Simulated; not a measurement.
# P8Ba6, PBE: a self-consistent calculation at fixed positions

Program: an electronic-structure code (development build), plane waves with its own PAW datasets. The cell is strained, with displaced atoms. It was generated, and needn't be a real material.

## Input

Lengths are in Å, energies in eV and positions fractional. Keys for the starting density, mixing and convergence are left out.

```yaml
crystal:
  lattice:
    - [-7.113919, 0.130821, 2.918325]
    - [0.023465, -0.048039, 5.893314]
    - [-0.178401, 8.785712, 2.875434]
  atoms:
    - { symbol: P, position: [0.275984, 0.435057, 0.871158] }
    - { symbol: P, position: [0.689896, 0.620246, 0.137708] }
    - { symbol: P, position: [0.170669, 0.055076, 0.341091] }
    - { symbol: P, position: [0.810854, 0.519186, 0.671097] }
    - { symbol: P, position: [0.81486, 0.85732, 0.971734] }
    - { symbol: P, position: [0.151736, 0.653791, 0.011633] }
    - { symbol: P, position: [0.658106, 0.927165, 0.478657] }
    - { symbol: P, position: [0.372093, 0.099494, 0.471476] }
    - { symbol: Ba, position: [0.492455, 0.14552, 0.179458] }
    - { symbol: Ba, position: [0.494508, 0.878262, 0.834886] }
    - { symbol: Ba, position: [0.950749, 0.904542, 0.677876] }
    - { symbol: Ba, position: [0.007036, 0.58961, 0.309715] }
    - { symbol: Ba, position: [0.981905, 0.226525, 0.972655] }
    - { symbol: Ba, position: [0.531673, 0.505388, 0.498034] }
kpoints:
  mp_grid: { grid: [3, 4, 2], shift: [0.0, 0.0, 0.0] }
magnetization:
  spin_polarized: false
scf:
  occupations: { method: fermi_dirac }
  lower_state_search: "off"
hamiltonian:
  pseudopotentials: { kind: paw }
  xc: pbe
basis:
  ecutwfc: 420
```

## Result

- Free energy: -41751.3929 eV per cell, -2982.2424 eV per atom (its zero depends on the PAW datasets)
- Energy extrapolated to zero smearing: -41751.3642 eV per cell
- Valence electrons: 100
- k-points at the start of the run: 14
- Spin: not polarised

Electrons near each atom are the smooth valence density's integral over a sphere (radii in Å: P 1.39, Ba 1.40). The spheres may overlap, only waves up to 11 Å⁻¹ are summed, and the values aren't ionic charges.

| Atom | Electrons |
|---|---|
| P 1 | 4.86 |
| P 2 | 4.73 |
| P 3 | 4.61 |
| P 4 | 4.55 |
| P 5 | 4.92 |
| P 6 | 4.95 |
| P 7 | 4.88 |
| P 8 | 5.01 |
| Ba 9 | 7.58 |
| Ba 10 | 7.47 |
| Ba 11 | 7.53 |
| Ba 12 | 7.51 |
| Ba 13 | 7.51 |
| Ba 14 | 7.47 |

Long-wave Fourier components of the smooth valence density, as its integral over the cell times exp(-iG·r), in electrons:

| h k l | d, Å | Re | Im |
|---|---|---|---|
| 0 0 1 | 8.803 | 2.54 | -0.21 |
| 1 0 0 | 7.120 | 0.00 | 4.84 |
| 1 0 1 | 5.657 | 3.00 | 0.36 |
| 1 0 -1 | 5.423 | 10.6 | -4.21 |
| 0 1 0 | 5.261 | 3.15 | 5.91 |
| 1 1 1 | 5.192 | -0.59 | 8.33 |
| 1 1 0 | 5.187 | -12.9 | 2.40 |
| 0 1 1 | 5.169 | -5.28 | 1.59 |
| 0 0 2 | 4.401 | 5.28 | 4.91 |
| 0 1 -1 | 4.061 | 6.25 | -4.68 |
| 1 1 2 | 3.989 | 10.5 | -8.24 |
| 1 1 -1 | 3.982 | -4.99 | -5.93 |
| 0 1 2 | 3.936 | -2.03 | -2.51 |
| 1 0 2 | 3.818 | 6.77 | 1.47 |

This state isn't known to be the ground state.
